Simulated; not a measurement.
# Cs2Pd4F10, a composed functional: a self-consistent calculation at fixed positions

Program: an electronic-structure code (development build), plane waves with its own PAW datasets. The cell is strained, with displaced atoms. It was generated, and needn't be a real material.

## Input

Lengths are in Å, energies in eV and positions fractional. Keys for the starting density, mixing and convergence are left out.

```yaml
crystal:
  lattice:
    - [-3.3125, 3.76127, 5.608974]
    - [6.456713, -0.142934, 0.003092]
    - [3.139093, 3.703907, -5.671671]
  atoms:
    - { symbol: Cs, position: [0.641951, 0.398614, 0.867524] }
    - { symbol: Cs, position: [0.366436, 0.605173, 0.142146] }
    - { symbol: Pd, position: [0.995243, 0.001815, 0.993491] }
    - { symbol: Pd, position: [0.49469, 0.99255, 0.500734] }
    - { symbol: Pd, position: [0.996827, 0.002319, 0.496876] }
    - { symbol: Pd, position: [0.99664, 0.492518, 0.496296] }
    - { symbol: F, position: [0.329415, 0.079622, 0.161968] }
    - { symbol: F, position: [0.667799, 0.912416, 0.835747] }
    - { symbol: F, position: [0.044907, 0.37386, 0.80061] }
    - { symbol: F, position: [0.694493, 0.861384, 0.461366] }
    - { symbol: F, position: [0.951809, 0.135689, 0.193262] }
    - { symbol: F, position: [0.309411, 0.636165, 0.546774] }
    - { symbol: F, position: [0.95839, 0.627499, 0.196661] }
    - { symbol: F, position: [0.312247, 0.132292, 0.549986] }
    - { symbol: F, position: [0.045085, 0.878109, 0.8031] }
    - { symbol: F, position: [0.688744, 0.374815, 0.451322] }
kpoints:
  mp_grid: { grid: [3, 3, 3], shift: [0.5, 0.5, 0.5] }
magnetization:
  spin_polarized: false
scf:
  occupations: { method: fermi_dirac }
  lower_state_search: "off"
hamiltonian:
  pseudopotentials: { kind: paw }
  xc: { exchange: r2scan, correlation: pbe }
basis:
  ecutwfc: 500
```

## Result

- Free energy: -47409.0438 eV per cell, -2963.0652 eV per atom (its zero depends on the PAW datasets)
- Energy extrapolated to zero smearing: -47408.8706 eV per cell
- Valence electrons: 160
- k-points at the start of the run: 14
- Spin: not polarised

Electrons near each atom are the smooth valence density's integral over a sphere (radii in Å: Cs 1.40, Pd 1.40, F 0.96). The spheres may overlap, only waves up to 11 Å⁻¹ are summed, and the values aren't ionic charges.

| Atom | Electrons |
|---|---|
| Cs 1 | 6.71 |
| Cs 2 | 6.71 |
| Pd 3 | 17.07 |
| Pd 4 | 17.04 |
| Pd 5 | 17.47 |
| Pd 6 | 17.49 |
| F 7 | 6.71 |
| F 8 | 6.72 |
| F 9 | 6.74 |
| F 10 | 6.75 |
| F 11 | 6.73 |
| F 12 | 6.75 |
| F 13 | 6.75 |
| F 14 | 6.73 |
| F 15 | 6.74 |
| F 16 | 6.74 |

Long-wave Fourier components of the smooth valence density, as its integral over the cell times exp(-iG·r), in electrons:

| h k l | d, Å | Re | Im |
|---|---|---|---|
| 0 0 1 | 6.268 | -33.1 | 0.29 |
| 1 0 0 | 6.177 | 32.6 | 0.83 |
| 1 0 -1 | 5.641 | 12.1 | 0.46 |
| 0 1 0 | 5.602 | 31.9 | 0.10 |
| 1 -1 -1 | 5.600 | 32.9 | -1.69 |
| 1 -1 0 | 4.993 | 0.92 | 1.57 |
| 0 1 1 | 4.774 | -0.25 | 0.95 |
| 0 1 -1 | 3.759 | 2.56 | -2.01 |
| 1 0 1 | 3.729 | 8.07 | 0.29 |
| 2 -1 -1 | 3.719 | -2.14 | -2.23 |
| 1 -1 -2 | 3.662 | 2.24 | -0.86 |
| 1 1 0 | 3.626 | -2.21 | -2.79 |
| 1 0 -2 | 3.380 | 26.3 | -1.05 |
| 2 0 -1 | 3.337 | -27.3 | -1.07 |

This state isn't known to be the ground state.
